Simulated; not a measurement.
# Ca2N, PBE0: a self-consistent calculation at fixed positions

Program: an electronic-structure code (development build), plane waves with its own PAW datasets. The cell matches entry 2200084 of the Crystallography Open Database, at 0.972 times its volume per atom.

## Input

Lengths are in Å, energies in eV and positions fractional. Keys for the starting density, mixing and convergence are left out.

```yaml
crystal:
  lattice:
    - [1.796288, 3.111262, 0.0]
    - [-1.796288, 3.111262, 0.0]
    - [-1.796288, 1.037084, 6.263807]
  atoms:
    - { symbol: Ca, position: [0.26631, 0.46738, 0.79893] }
    - { symbol: Ca, position: [0.73369, 0.53262, 0.20107] }
    - { symbol: "N", position: [0.0, 0.0, 0.9999] }
kpoints:
  mp_grid: { grid: [4, 4, 2], shift: [0, 0, 0] }
magnetization:
  spin_polarized: false
scf:
  occupations: { method: fermi_dirac, width: 0.1078 }
hamiltonian:
  pseudopotentials: { kind: paw }
  xc: pbe0
basis:
  ecutwfc: 420
```

## Result

The hybrid ran on the mesh above. Its free energy and density were then corrected to a 6×6×3 mesh, by adding the change that a PBE run showed between the two meshes.

- Free energy: -4021.7950 eV per cell, -1340.5983 eV per atom (its zero depends on the PAW datasets)
- Valence electrons: 25
- k-points at the start of the run: 14
- Spin: not polarised

Electrons near each atom are the smooth valence density's integral over a sphere (radii in Å: Ca 1.40, N 1.02). The spheres may overlap, only waves up to 11 Å⁻¹ are summed, and the values aren't ionic charges.

| Atom | Electrons |
|---|---|
| Ca 1 | 8.56 |
| Ca 2 | 8.56 |
| N 3 | 4.79 |

Long-wave Fourier components of the smooth valence density, as its integral over the cell times exp(-iG·r), in electrons:

| h k l | d, Å | Re | Im |
|---|---|---|---|
| 0 0 1 | 6.264 | 9.97 | 0.00 |
| 0 0 2 | 3.132 | -5.64 | 0.00 |
| 1 1 0 | 3.070 | 2.55 | 0.00 |
| 1 0 0 | 3.070 | 2.55 | 0.00 |
| 0 1 1 | 3.070 | 2.56 | 0.00 |
| 0 1 0 | 2.954 | -7.38 | 0.00 |
| 1 0 -1 | 2.954 | -7.36 | 0.00 |
| 1 1 1 | 2.954 | -7.36 | 0.00 |
| 1 1 -1 | 2.594 | 12.2 | 0.00 |
| 1 0 1 | 2.594 | 12.2 | 0.00 |
| 0 1 2 | 2.594 | 12.2 | 0.00 |
| 0 1 -1 | 2.397 | -1.78 | 0.00 |
| 1 0 -2 | 2.397 | -1.78 | 0.00 |
| 1 1 2 | 2.397 | -1.78 | 0.00 |

This state isn't known to be the ground state.
